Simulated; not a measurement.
# Y4Na4O8, PBE: a self-consistent calculation at fixed positions

Program: an electronic-structure code (development build), plane waves with its own PAW datasets. The cell matches entry 2106965 of the Crystallography Open Database, at 1.027 times its volume per atom.

## Input

Lengths are in Å, energies in eV and positions fractional. Keys for the starting density, mixing and convergence are left out.

```yaml
crystal:
  lattice:
    - [-0.070368, 6.649319, 3.339008]
    - [4.969594, 0.0, 3.339008]
    - [5.11033, 0.0, -3.339008]
  atoms:
    - { symbol: "Y", position: [0.624, 0.688, 0.062] }
    - { symbol: "Y", position: [0.376, 0.312, 0.938] }
    - { symbol: Na, position: [0.124, 0.438, 0.312] }
    - { symbol: Na, position: [0.876, 0.562, 0.688] }
    - { symbol: "Y", position: [0.092, 0.954, 0.796] }
    - { symbol: "Y", position: [0.908, 0.046, 0.204] }
    - { symbol: O, position: [0.624, 0.938, 0.272] }
    - { symbol: O, position: [0.624, 0.438, 0.852] }
    - { symbol: O, position: [0.376, 0.062, 0.728] }
    - { symbol: O, position: [0.376, 0.562, 0.148] }
    - { symbol: Na, position: [0.624, 0.188, 0.562] }
    - { symbol: Na, position: [0.376, 0.812, 0.438] }
    - { symbol: O, position: [0.125, 0.1685, 0.0435] }
    - { symbol: O, position: [0.125, 0.7065, 0.5815] }
    - { symbol: O, position: [0.875, 0.8315, 0.9565] }
    - { symbol: O, position: [0.875, 0.2935, 0.4185] }
kpoints:
  mp_grid: { grid: [3, 4, 4], shift: [0.0, 0.5, 0.0] }
magnetization:
  spin_polarized: false
scf:
  occupations: { method: fermi_dirac }
  lower_state_search: "off"
hamiltonian:
  pseudopotentials: { kind: paw }
  xc: pbe
basis:
  ecutwfc: 420
```

## Result

- Free energy: -25904.3943 eV per cell, -1619.0246 eV per atom (its zero depends on the PAW datasets)
- Energy extrapolated to zero smearing: -25904.3943 eV per cell
- Valence electrons: 128
- k-points at the start of the run: 24
- Spin: not polarised

Electrons near each atom are the smooth valence density's integral over a sphere (radii in Å: Y 1.40, Na 1.40, O 0.95). The spheres may overlap, only waves up to 11 Å⁻¹ are summed, and the values aren't ionic charges.

| Atom | Electrons |
|---|---|
| Y 1 | 9.04 |
| Y 2 | 9.04 |
| Na 3 | 8.43 |
| Na 4 | 8.43 |
| Y 5 | 9.06 |
| Y 6 | 9.06 |
| O 7 | 5.66 |
| O 8 | 5.66 |
| O 9 | 5.66 |
| O 10 | 5.66 |
| Na 11 | 8.41 |
| Na 12 | 8.41 |
| O 13 | 5.69 |
| O 14 | 5.69 |
| O 15 | 5.69 |
| O 16 | 5.69 |

Long-wave Fourier components of the smooth valence density, as its integral over the cell times exp(-iG·r), in electrons:

| h k l | d, Å | Re | Im |
|---|---|---|---|
| 1 0 0 | 6.649 | 2.08 | 0.00 |
| 0 0 1 | 5.178 | 5.35 | 0.00 |
| 1 0 -1 | 5.178 | -5.35 | 0.00 |
| 0 1 0 | 5.093 | 3.25 | 0.00 |
| 1 1 0 | 5.093 | 3.25 | 0.00 |
| 1 1 1 | 4.016 | -2.22 | 0.00 |
| 1 -1 -1 | 4.016 | 2.22 | 0.00 |
| 1 0 1 | 3.481 | -2.68 | 0.00 |
| 2 0 -1 | 3.481 | 2.68 | 0.00 |
| 1 -1 0 | 3.455 | 1.51 | 0.00 |
| 2 1 0 | 3.455 | 1.51 | 0.00 |
| 2 0 0 | 3.325 | 5.52 | 0.00 |
| 0 1 -1 | 2.984 | -1.16 | 0.00 |
| 2 1 -1 | 2.984 | 1.16 | 0.00 |

This state isn't known to be the ground state.
